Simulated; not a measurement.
# Sn2Hf2S2, B3LYP: a self-consistent calculation at fixed positions

Program: an electronic-structure code (development build), plane waves with its own PAW datasets. The cell is a known structure type with other elements put in, then strained and with its atoms displaced. It was generated, and needn't be a real material.

## Input

Lengths are in Å, energies in eV and positions fractional. Keys for the starting density, mixing and convergence are left out.

```yaml
crystal:
  lattice:
    - [3.771909, 0.002606, 0.004247]
    - [0.002606, 3.753365, -0.002227]
    - [0.009341, -0.004899, 8.286184]
  atoms:
    - { symbol: Sn, position: [0.017152, 0.01552, 0.992551] }
    - { symbol: Sn, position: [0.489066, 0.512488, 0.985832] }
    - { symbol: Hf, position: [0.982119, 0.469448, 0.285403] }
    - { symbol: Hf, position: [0.452706, 0.00566, 0.721775] }
    - { symbol: S, position: [0.00061, 0.450886, 0.616047] }
    - { symbol: S, position: [0.483993, 0.975338, 0.384467] }
kpoints:
  mp_grid: { grid: [3, 3, 2], shift: [0, 0, 0] }
magnetization:
  spin_polarized: false
scf:
  occupations: { method: fermi_dirac }
hamiltonian:
  pseudopotentials: { kind: paw }
  xc: b3lyp
basis:
  ecutwfc: 420
```

## Result

The hybrid ran on the mesh above. Its free energy and density were then corrected to a 5×5×2 mesh, by adding the change that a BLYP run showed between the two meshes.

- Free energy: -45361.3894 eV per cell, -7560.2316 eV per atom (its zero depends on the PAW datasets)
- Valence electrons: 92
- k-points at the start of the run: 10
- Spin: not polarised

Electrons near each atom are the smooth valence density's integral over a sphere (radii in Å: Sn 1.40, Hf 1.40, S 1.32). The spheres may overlap, only waves up to 11 Å⁻¹ are summed, and the values aren't ionic charges.

| Atom | Electrons |
|---|---|
| Sn 1 | 12.83 |
| Sn 2 | 12.82 |
| Hf 3 | 23.77 |
| Hf 4 | 23.94 |
| S 5 | 5.47 |
| S 6 | 5.43 |

Long-wave Fourier components of the smooth valence density, as its integral over the cell times exp(-iG·r), in electrons:

| h k l | d, Å | Re | Im |
|---|---|---|---|
| 0 0 1 | 8.286 | 7.96 | 2.00 |
| 0 0 2 | 4.143 | -16.6 | 4.46 |
| 1 0 0 | 3.772 | 0.69 | -5.69 |
| 0 1 0 | 3.753 | 0.51 | -5.22 |
| 1 0 1 | 3.436 | 6.43 | -32.8 |
| 1 0 -1 | 3.430 | -8.37 | 31.1 |
| 0 1 -1 | 3.421 | 2.53 | -30.7 |
| 0 1 1 | 3.417 | -1.16 | 32.9 |
| 1 0 2 | 2.792 | -1.99 | 8.63 |
| 1 0 -2 | 2.786 | 2.13 | -5.60 |
| 0 1 -2 | 2.783 | -0.77 | 11.9 |
| 0 1 2 | 2.780 | -0.79 | -5.48 |
| 0 0 3 | 2.762 | 35.5 | 1.79 |
| 1 1 0 | 2.662 | -20.1 | -11.6 |

This state isn't known to be the ground state.
